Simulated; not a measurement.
# Ga10Ce2, PBE: a self-consistent calculation at fixed positions

Program: an electronic-structure code (development build), plane waves with its own PAW datasets. The cell is a known structure type with other elements put in, at an estimated volume. It was generated, and needn't be a real material.

## Input

Lengths are in Å, energies in eV and positions fractional. Keys for the starting density, mixing and convergence are left out.

```yaml
crystal:
  lattice:
    - [2.84305459, 4.92431005, 0.0]
    - [-2.84305459, 4.92431005, 0.0]
    - [0.0, 0.0, 8.84082508]
  atoms:
    - { symbol: Ga, position: [0.3333, 0.3334, 0.0] }
    - { symbol: Ga, position: [0.3333, 0.3334, 0.5] }
    - { symbol: Ga, position: [0.6666, 0.6667, 0.0] }
    - { symbol: Ga, position: [0.6666, 0.6667, 0.5] }
    - { symbol: Ce, position: [0.0, 0.0, 0.0], spin: 1.0 }
    - { symbol: Ce, position: [0.0, 0.0, 0.5], spin: 1.0 }
    - { symbol: Ga, position: [0.5, 0.5, 0.25] }
    - { symbol: Ga, position: [0.5, 0.5, 0.75] }
    - { symbol: Ga, position: [0.5, 0.0, 0.25] }
    - { symbol: Ga, position: [0.5, 0.0, 0.75] }
    - { symbol: Ga, position: [0.0, 0.5, 0.25] }
    - { symbol: Ga, position: [0.0, 0.5, 0.75] }
kpoints:
  mp_grid: { grid: [4, 4, 2], shift: [0.0, 0.0, 0.0] }
magnetization:
  spin_polarized: true
scf:
  occupations: { method: gaussian, width: 0.1374 }
hamiltonian:
  pseudopotentials: { kind: paw }
  xc: pbe
basis:
  ecutwfc: 420
```

## Result

- Free energy: -50984.2885 eV per cell, -4248.6907 eV per atom (its zero depends on the PAW datasets)
- Energy extrapolated to zero smearing: -50984.2181 eV per cell
- Valence electrons: 154
- k-points at the start of the run: 14
- Spin: collinear
- Total spin moment of the cell: about 2.4 μB

Electrons near each atom are the smooth valence density's integral over a sphere (radii in Å: Ga 1.40, Ce 1.40). The spheres may overlap, only waves up to 11 Å⁻¹ are summed, and the values aren't ionic charges. The spin moments are the program's own, from other spheres that don't overlap.

| Atom | Electrons | Spin moment, μB |
|---|---|---|
| Ga 1 | 12.02 | 0.03 |
| Ga 2 | 12.02 | 0.03 |
| Ga 3 | 12.02 | 0.03 |
| Ga 4 | 12.02 | 0.03 |
| Ce 5 | 9.36 | 0.99 |
| Ce 6 | 9.36 | 0.99 |
| Ga 7 | 11.97 | -0.01 |
| Ga 8 | 11.97 | -0.01 |
| Ga 9 | 11.97 | -0.01 |
| Ga 10 | 11.97 | -0.01 |
| Ga 11 | 11.97 | -0.01 |
| Ga 12 | 11.97 | -0.01 |

Long-wave Fourier components of the smooth valence density, as its integral over the cell times exp(-iG·r), in electrons:

| h k l | d, Å | Re | Im |
|---|---|---|---|
| 0 1 0 | 4.924 | -28.4 | 0.01 |
| 1 0 0 | 4.924 | -28.4 | -0.01 |
| 1 1 0 | 4.924 | -28.4 | 0.00 |
| 0 0 2 | 4.420 | -6.73 | 0.00 |
| 0 1 2 | 3.289 | 10.5 | 0.01 |
| 0 1 -2 | 3.289 | 10.5 | 0.01 |
| 1 0 2 | 3.289 | 10.5 | -0.01 |
| 1 0 -2 | 3.289 | 10.5 | -0.01 |
| 1 1 2 | 3.289 | 10.5 | 0.00 |
| 1 1 -2 | 3.289 | 10.5 | 0.00 |
| 1 -1 0 | 2.843 | 25.7 | 0.02 |
| 1 2 0 | 2.843 | 25.7 | -0.01 |
| 2 1 0 | 2.843 | 25.7 | 0.01 |
| 0 2 0 | 2.462 | 38.2 | 0.01 |

This state isn't known to be the ground state. An open f shell has many self-consistent states, and a run often ends in a higher one.
